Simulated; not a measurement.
# Cu2Ge2Ce2, PBE: a self-consistent calculation at fixed positions

Program: an electronic-structure code (development build), plane waves with its own PAW datasets. The cell matches entry 1533361 of the Crystallography Open Database, at 1.014 times its volume per atom.

## Input

Lengths are in Å, energies in eV and positions fractional. Keys for the starting density, mixing and convergence are left out.

```yaml
crystal:
  lattice:
    - [4.32183167, 0.0, 0.0]
    - [-2.16091584, 3.74281473, 0.0]
    - [0.0, 0.0, 7.95550559]
  atoms:
    - { symbol: Cu, position: [0.3333, 0.6667, 0.25], spin: 1.0 }
    - { symbol: Cu, position: [0.6666, 0.3333, 0.75], spin: 1.0 }
    - { symbol: Ge, position: [0.3333, 0.6667, 0.75] }
    - { symbol: Ge, position: [0.6666, 0.3333, 0.25] }
    - { symbol: Ce, position: [0.0, 0.0, 0.0], spin: 1.0 }
    - { symbol: Ce, position: [0.0, 0.0, 0.5], spin: 1.0 }
kpoints:
  mp_grid: { grid: [5, 5, 3], shift: [0.0, 0.0, 0.0] }
magnetization:
  spin_polarized: true
scf:
  occupations: { method: gaussian, width: 0.053 }
  lower_state_search: "off"
hamiltonian:
  pseudopotentials: { kind: paw }
  xc: pbe
basis:
  ecutwfc: 420
```

## Result

- Free energy: -34994.9582 eV per cell, -5832.4930 eV per atom (its zero depends on the PAW datasets)
- Energy extrapolated to zero smearing: -34994.9525 eV per cell
- Valence electrons: 90
- k-points at the start of the run: 18
- Spin: collinear
- Total spin moment of the cell: about 1.9 μB

Electrons near each atom are the smooth valence density's integral over a sphere (radii in Å: Cu 1.40, Ge 1.40, Ce 1.40). The spheres may overlap, only waves up to 11 Å⁻¹ are summed, and the values aren't ionic charges. The spin moments are the program's own, from other spheres that don't overlap.

| Atom | Electrons | Spin moment, μB |
|---|---|---|
| Cu 1 | 18.60 | 0.01 |
| Cu 2 | 18.60 | 0.01 |
| Ge 3 | 13.08 | -0.02 |
| Ge 4 | 13.08 | -0.02 |
| Ce 5 | 9.38 | 0.76 |
| Ce 6 | 9.38 | 0.76 |

Long-wave Fourier components of the smooth valence density, as its integral over the cell times exp(-iG·r), in electrons:

| h k l | d, Å | Re | Im |
|---|---|---|---|
| 0 0 2 | 3.978 | -41.2 | 0.00 |
| 1 -1 0 | 3.743 | -14.3 | -0.01 |
| 1 0 0 | 3.743 | -14.3 | -0.01 |
| 0 1 0 | 3.743 | -14.3 | 0.00 |
| 1 -1 1 | 3.387 | 8.55 | 0.00 |
| 1 -1 -1 | 3.387 | -8.55 | 0.00 |
| 1 0 1 | 3.387 | -8.55 | 0.00 |
| 1 0 -1 | 3.387 | 8.55 | 0.00 |
| 0 1 1 | 3.387 | 8.55 | 0.00 |
| 0 1 -1 | 3.387 | -8.55 | 0.00 |
| 1 -1 2 | 2.726 | 30.6 | 0.01 |
| 1 -1 -2 | 2.726 | 30.6 | 0.01 |
| 1 0 2 | 2.726 | 30.6 | 0.01 |
| 1 0 -2 | 2.726 | 30.6 | 0.01 |

This state isn't known to be the ground state. An open f shell has many self-consistent states, and a run often ends in a higher one.
